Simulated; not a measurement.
# Al2W2O8, r2SCAN: a self-consistent calculation at fixed positions

Program: an electronic-structure code (development build), plane waves with its own PAW datasets. The cell matches entry 1544388 of the Crystallography Open Database, at 0.997 times its volume per atom.

## Input

Lengths are in Å, energies in eV and positions fractional. Keys for the starting density, mixing and convergence are left out.

```yaml
crystal:
  lattice:
    - [4.530376, 2.849906, 0.0]
    - [4.530376, -2.849906, 0.0]
    - [0.181285, 0.0, -4.533244]
  atoms:
    - { symbol: Al, position: [0.259, 0.259, 0.5142] }
    - { symbol: Al, position: [0.741, 0.741, 0.4858] }
    - { symbol: W, position: [0.7716, 0.2284, 0.0] }
    - { symbol: W, position: [0.2284, 0.7716, 0.0] }
    - { symbol: O, position: [0.3953, 0.9055, 0.6988] }
    - { symbol: O, position: [0.0945, 0.6047, 0.3012] }
    - { symbol: O, position: [0.6047, 0.0945, 0.3012] }
    - { symbol: O, position: [0.9055, 0.3953, 0.6988] }
    - { symbol: O, position: [0.1141, 0.1141, 0.2209] }
    - { symbol: O, position: [0.8859, 0.8859, 0.7791] }
    - { symbol: O, position: [0.4023, 0.4023, 0.8025] }
    - { symbol: O, position: [0.5977, 0.5977, 0.1975] }
kpoints:
  mp_grid: { grid: [4, 4, 4], shift: [0.5, 0.5, 0.5] }
magnetization:
  spin_polarized: false
scf:
  occupations: { method: cold, width: 0.2558 }
  lower_state_search: "off"
hamiltonian:
  pseudopotentials: { kind: paw }
  xc: r2scan
basis:
  ecutwfc: 500
```

## Result

- Free energy: -26435.7123 eV per cell, -2202.9760 eV per atom (its zero depends on the PAW datasets)
- Energy extrapolated to zero smearing: -26435.7123 eV per cell
- Valence electrons: 82
- k-points at the start of the run: 20
- Spin: not polarised

Electrons near each atom are the smooth valence density's integral over a sphere (radii in Å: Al 1.40, W 1.40, O 0.95). The spheres may overlap, only waves up to 11 Å⁻¹ are summed, and the values aren't ionic charges.

| Atom | Electrons |
|---|---|
| Al 1 | 3.84 |
| Al 2 | 3.84 |
| W 3 | 13.41 |
| W 4 | 13.41 |
| O 5 | 5.92 |
| O 6 | 5.92 |
| O 7 | 5.92 |
| O 8 | 5.92 |
| O 9 | 5.88 |
| O 10 | 5.88 |
| O 11 | 5.88 |
| O 12 | 5.88 |

Long-wave Fourier components of the smooth valence density, as its integral over the cell times exp(-iG·r), in electrons:

| h k l | d, Å | Re | Im |
|---|---|---|---|
| 0 1 0 | 4.824 | 2.38 | 0.00 |
| 1 0 0 | 4.824 | 2.38 | 0.00 |
| 0 0 1 | 4.533 | 16.0 | 0.00 |
| 1 1 0 | 4.527 | 15.7 | 0.00 |
| 0 1 1 | 3.339 | 0.61 | 0.00 |
| 1 0 1 | 3.339 | 0.61 | 0.00 |
| 1 1 1 | 3.269 | 19.2 | 0.00 |
| 0 1 -1 | 3.269 | 1.27 | 0.00 |
| 1 0 -1 | 3.269 | 1.27 | 0.00 |
| 1 1 -1 | 3.141 | 19.7 | 0.00 |
| 1 -1 0 | 2.850 | -12.3 | 0.00 |
| 1 2 0 | 2.667 | -0.97 | 0.00 |
| 2 1 0 | 2.667 | -0.97 | 0.00 |
| 1 -1 1 | 2.413 | -1.86 | 0.00 |

This state isn't known to be the ground state.
